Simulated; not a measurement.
# NbNi3N, HSE06: a self-consistent calculation at fixed positions

Program: an electronic-structure code (development build), plane waves with its own PAW datasets. The cell is a known structure type with other elements put in, then strained and with its atoms displaced. It was generated, and needn't be a real material.

## Input

Lengths are in Å, energies in eV and positions fractional. Keys for the starting density, mixing and convergence are left out.

```yaml
crystal:
  lattice:
    - [3.736382, -0.016245, -0.012196]
    - [-0.016245, 3.811745, 0.041205]
    - [-0.012196, 0.041205, 3.726626]
  atoms:
    - { symbol: Nb, position: [0.994787, 0.009965, 0.99705], spin: 1.0 }
    - { symbol: Ni, position: [0.997154, 0.504734, 0.506816], spin: 2.0 }
    - { symbol: Ni, position: [0.501054, 0.999633, 0.491933], spin: 2.0 }
    - { symbol: Ni, position: [0.490983, 0.502346, 0.997014], spin: 2.0 }
    - { symbol: "N", position: [0.506393, 0.494203, 0.493542] }
kpoints:
  mp_grid: { grid: [3, 3, 3], shift: [0, 0, 0] }
magnetization:
  spin_polarized: true
scf:
  occupations: { method: fermi_dirac }
hamiltonian:
  pseudopotentials: { kind: paw }
  xc: hse06
basis:
  ecutwfc: 420
```

## Result

The hybrid ran on the mesh above. Its free energy and density were then corrected to a 5×5×5 mesh, by adding the change that a PBE run showed between the two meshes.

- Free energy: -22450.5492 eV per cell, -4490.1098 eV per atom (its zero depends on the PAW datasets)
- Valence electrons: 72
- k-points at the start of the run: 14
- Spin: collinear
- Total spin moment of the cell: about 1.1 μB

Electrons near each atom are the smooth valence density's integral over a sphere (radii in Å: Nb 1.40, Ni 1.38, N 1.02). The spheres may overlap, only waves up to 11 Å⁻¹ are summed, and the values aren't ionic charges. The spin moments are the program's own, from other spheres that don't overlap.

| Atom | Electrons | Spin moment, μB |
|---|---|---|
| Nb 1 | 11.32 | 0.56 |
| Ni 2 | 18.64 | 0.06 |
| Ni 3 | 18.53 | 0.07 |
| Ni 4 | 18.65 | 0.06 |
| N 5 | 5.22 | -0.01 |

Long-wave Fourier components of the smooth valence density, as its integral over the cell times exp(-iG·r), in electrons:

| h k l | d, Å | Re | Im |
|---|---|---|---|
| 0 1 0 | 3.811 | -10.5 | 0.03 |
| 1 0 0 | 3.736 | -10.4 | -0.05 |
| 0 0 1 | 3.726 | -10.4 | 0.17 |
| 0 1 1 | 2.694 | -4.11 | -1.70 |
| 1 -1 0 | 2.679 | -4.14 | 0.74 |
| 1 1 0 | 2.657 | -4.13 | 0.57 |
| 1 0 -1 | 2.647 | -4.14 | -2.18 |
| 0 1 -1 | 2.636 | -4.14 | 0.74 |
| 1 0 1 | 2.630 | -4.15 | 0.21 |
| 1 -1 -1 | 2.196 | 35.8 | 1.57 |
| 1 1 1 | 2.174 | 35.5 | 0.45 |
| 1 -1 1 | 2.155 | 35.2 | 2.09 |
| 1 1 -1 | 2.152 | 35.2 | -0.10 |
| 0 2 0 | 1.905 | 35.5 | -1.13 |

This state isn't known to be the ground state.
